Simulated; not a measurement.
# Ti2O4, PBE with spin-orbit coupling: a self-consistent calculation at fixed positions

Program: an electronic-structure code (development build), plane waves with its own PAW datasets. The cell is strained, with displaced atoms. It was generated, and needn't be a real material.

## Input

Lengths are in Å, energies in eV and positions fractional. Keys for the starting density, mixing and convergence are left out.

```yaml
crystal:
  lattice:
    - [-1.80117231, 2.07723826, 4.92342262]
    - [1.86785282, -1.80662237, 4.84236313]
    - [1.76610416, 1.77155422, -4.8158592]
  atoms:
    - { symbol: Ti, position: [0.00913259, 0.02335141, 0.03444063], spin: 1, spin_axis: [0.32544, 0.32645, -0.88742] }
    - { symbol: Ti, position: [0.75945373, 0.25637143, 0.50331237], spin: 1, spin_axis: [0.32544, 0.32645, -0.88742] }
    - { symbol: O, position: [0.17393179, 0.17612473, 0.98860963] }
    - { symbol: O, position: [0.93069723, 0.41623274, 0.46987653] }
    - { symbol: O, position: [0.59212022, 0.07159487, 0.52698501] }
    - { symbol: O, position: [0.82255887, 0.79240308, 0.97670826] }
kpoints:
  mp_grid: { grid: [5, 5, 7], shift: [0.5, 0.0, 0.5] }
magnetization:
  noncollinear: true
  spin_orbit: true
scf:
  occupations: { method: fermi_dirac }
hamiltonian:
  pseudopotentials: { kind: paw_fr }
  xc: pbe
basis:
  ecutwfc: 420
```

## Result

- Free energy: -7274.9087 eV per cell, -1212.4848 eV per atom (its zero depends on the PAW datasets)
- Energy extrapolated to zero smearing: -7274.9087 eV per cell
- Valence electrons: 48
- k-points at the start of the run: 175
- Spin: spinor wavefunctions, with every site's spin moment under 0.01 μB

Electrons near each atom are the smooth valence density's integral over a sphere (radii in Å: Ti 1.40, O 0.95). The spheres may overlap, only waves up to 11 Å⁻¹ are summed, and the values aren't ionic charges.

| Atom | Electrons |
|---|---|
| Ti 1 | 12.93 |
| Ti 2 | 12.52 |
| O 3 | 5.81 |
| O 4 | 5.94 |
| O 5 | 5.79 |
| O 6 | 5.91 |

Long-wave Fourier components of the smooth valence density, as its integral over the cell times exp(-iG·r), in electrons:

| h k l | d, Å | Re | Im |
|---|---|---|---|
| 1 1 -1 | 4.877 | 0.48 | 0.46 |
| 1 0 0 | 3.646 | 13.5 | 12.6 |
| 0 1 -1 | 3.510 | 11.9 | 11.5 |
| 0 1 0 | 3.421 | 11.1 | -13.2 |
| 1 0 -1 | 3.388 | 11.8 | -10.1 |
| 1 -1 0 | 2.666 | -0.03 | 0.94 |
| 0 0 1 | 2.615 | -0.06 | -0.44 |
| 2 1 -1 | 2.554 | -1.57 | 1.23 |
| 1 2 -1 | 2.441 | -0.62 | -3.07 |
| 2 2 -2 | 2.438 | 10.1 | -0.74 |
| 1 2 -2 | 2.417 | -1.88 | 1.57 |
| 2 1 -2 | 2.405 | -1.83 | 0.73 |
| 2 0 -1 | 2.367 | 2.46 | 1.18 |
| 1 1 0 | 2.353 | 2.49 | -2.20 |

This state isn't known to be the ground state.
